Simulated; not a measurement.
# FTlMo6Hg2, a composed functional: a self-consistent calculation at fixed positions

Program: an electronic-structure code (development build), plane waves with its own PAW datasets. The cell is a stack of two films. It was generated, and needn't be a real material.

## Input

Lengths are in Å, energies in eV and positions fractional. Keys for the starting density, mixing and convergence are left out.

```yaml
crystal:
  lattice:
    - [4.062344, -0.04188, 0.110884]
    - [-0.04188, 3.878313, -0.109454]
    - [0.348614, -0.344118, 12.684396]
  atoms:
    - { symbol: F, position: [0.429633, 0.879876, 0.113491] }
    - { symbol: Tl, position: [0.917793, 0.397716, 0.104088] }
    - { symbol: Mo, position: [0.233287, 0.043714, 0.502511] }
    - { symbol: Mo, position: [0.210377, 0.052068, 0.876886] }
    - { symbol: Mo, position: [0.691017, 0.058008, 0.315777] }
    - { symbol: Mo, position: [0.693938, 0.048875, 0.689207] }
    - { symbol: Mo, position: [0.219137, 0.547592, 0.31933] }
    - { symbol: Mo, position: [0.185018, 0.526182, 0.688079] }
    - { symbol: Hg, position: [0.697183, 0.559948, 0.501387] }
    - { symbol: Hg, position: [0.69788, 0.569781, 0.873394] }
kpoints:
  mp_grid: { grid: [5, 5, 2], shift: [0.5, 0.5, 0.5] }
magnetization:
  spin_polarized: false
scf:
  occupations: { method: fermi_dirac }
  lower_state_search: "off"
hamiltonian:
  pseudopotentials: { kind: paw }
  xc: { exchange: r2scan, correlation: pbe }
basis:
  ecutwfc: 500
```

## Result

- Free energy: -69711.2931 eV per cell, -6971.1293 eV per atom (its zero depends on the PAW datasets)
- Energy extrapolated to zero smearing: -69711.1610 eV per cell
- Valence electrons: 144
- k-points at the start of the run: 25
- Spin: not polarised

Electrons near each atom are the smooth valence density's integral over a sphere (radii in Å: F 0.96, Tl 1.40, Mo 1.40, Hg 1.40). The spheres may overlap, only waves up to 11 Å⁻¹ are summed, and the values aren't ionic charges.

| Atom | Electrons |
|---|---|
| F 1 | 6.65 |
| Tl 2 | 11.15 |
| Mo 3 | 12.44 |
| Mo 4 | 12.31 |
| Mo 5 | 12.41 |
| Mo 6 | 12.44 |
| Mo 7 | 12.43 |
| Mo 8 | 12.44 |
| Hg 9 | 18.87 |
| Hg 10 | 18.80 |

Long-wave Fourier components of the smooth valence density, as its integral over the cell times exp(-iG·r), in electrons:

| h k l | d, Å | Re | Im |
|---|---|---|---|
| 0 0 1 | 12.656 | -15.8 | 12.0 |
| 0 0 2 | 6.328 | 0.41 | 13.2 |
| 0 0 3 | 4.219 | -12.8 | 2.78 |
| 1 0 0 | 4.057 | -5.41 | 10.9 |
| 1 0 1 | 3.925 | 1.19 | -0.25 |
| 0 1 0 | 3.873 | -12.0 | 3.12 |
| 1 0 -1 | 3.804 | 7.52 | 1.28 |
| 0 1 -1 | 3.762 | 2.04 | 1.30 |
| 0 1 1 | 3.649 | -2.01 | -2.97 |
| 1 0 2 | 3.502 | -4.59 | -0.60 |
| 0 1 -2 | 3.387 | -1.05 | 5.97 |
| 1 0 -2 | 3.335 | 1.15 | 9.38 |
| 0 1 2 | 3.226 | -8.95 | 0.52 |
| 0 0 4 | 3.164 | -13.6 | -6.48 |

This state isn't known to be the ground state.
